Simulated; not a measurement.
# Ga2Te3O8, a composed functional: a self-consistent calculation at fixed positions

Program: an electronic-structure code (development build), plane waves with its own PAW datasets. The cell is a known structure type with other elements put in, then strained and with its atoms displaced. It was generated, and needn't be a real material.

## Input

Lengths are in Å, energies in eV and positions fractional. Keys for the starting density, mixing and convergence are left out.

```yaml
crystal:
  lattice:
    - [5.242478, -0.034503, -0.040443]
    - [-2.65112, 4.622355, 0.031255]
    - [-2.681719, 1.568201, 6.677357]
  atoms:
    - { symbol: Ga, position: [0.417548, 0.598894, 0.221653] }
    - { symbol: Ga, position: [0.586849, 0.408066, 0.776653] }
    - { symbol: Te, position: [0.003523, 0.006507, 0.998428] }
    - { symbol: Te, position: [0.209919, 0.794472, 0.626743] }
    - { symbol: Te, position: [0.792603, 0.214497, 0.371472] }
    - { symbol: O, position: [0.328152, 0.661101, 0.998973] }
    - { symbol: O, position: [0.664544, 0.336785, 0.995236] }
    - { symbol: O, position: [0.283948, 0.717395, 0.300655] }
    - { symbol: O, position: [0.284904, 0.263011, 0.293248] }
    - { symbol: O, position: [0.738408, 0.715945, 0.30045] }
    - { symbol: O, position: [0.724631, 0.279495, 0.704552] }
    - { symbol: O, position: [0.26696, 0.288921, 0.701124] }
    - { symbol: O, position: [0.725895, 0.728805, 0.708419] }
kpoints:
  mp_grid: { grid: [4, 4, 3], shift: [0.0, 0.0, 0.5] }
magnetization:
  spin_polarized: false
scf:
  occupations: { method: fermi_dirac }
  lower_state_search: "off"
hamiltonian:
  pseudopotentials: { kind: paw }
  xc: { exchange: rpw86, correlation: pbe }
basis:
  ecutwfc: 420
```

## Result

- Free energy: -33268.8757 eV per cell, -2559.1443 eV per atom (its zero depends on the PAW datasets)
- Energy extrapolated to zero smearing: -33268.7880 eV per cell
- Valence electrons: 122
- k-points at the start of the run: 26
- Spin: not polarised

Electrons near each atom are the smooth valence density's integral over a sphere (radii in Å: Ga 1.40, Te 1.40, O 0.95). The spheres may overlap, only waves up to 11 Å⁻¹ are summed, and the values aren't ionic charges.

| Atom | Electrons |
|---|---|
| Ga 1 | 19.23 |
| Ga 2 | 19.68 |
| Te 3 | 13.48 |
| Te 4 | 13.59 |
| Te 5 | 13.59 |
| O 6 | 5.90 |
| O 7 | 5.94 |
| O 8 | 5.89 |
| O 9 | 5.87 |
| O 10 | 6.00 |
| O 11 | 5.85 |
| O 12 | 6.02 |
| O 13 | 5.98 |

Long-wave Fourier components of the smooth valence density, as its integral over the cell times exp(-iG·r), in electrons:

| h k l | d, Å | Re | Im |
|---|---|---|---|
| 0 0 1 | 6.653 | 0.16 | 0.34 |
| 0 1 0 | 4.482 | -10.9 | -0.30 |
| 1 -1 -1 | 4.480 | -9.28 | 0.25 |
| 1 0 0 | 4.407 | -10.3 | -0.04 |
| 0 1 1 | 4.189 | 5.71 | -0.66 |
| 1 0 -1 | 4.142 | 4.73 | -0.56 |
| 1 -1 0 | 4.139 | 6.19 | -0.47 |
| 1 -1 -2 | 3.401 | -5.61 | 0.54 |
| 0 1 -1 | 3.376 | -5.09 | -0.30 |
| 1 0 1 | 3.336 | -4.49 | 0.26 |
| 0 0 2 | 3.326 | -22.6 | 0.76 |
| 0 1 2 | 3.023 | 38.2 | -0.66 |
| 1 0 -2 | 3.011 | 39.5 | -1.09 |
| 1 -1 1 | 2.986 | 38.4 | 0.72 |

This state isn't known to be the ground state.
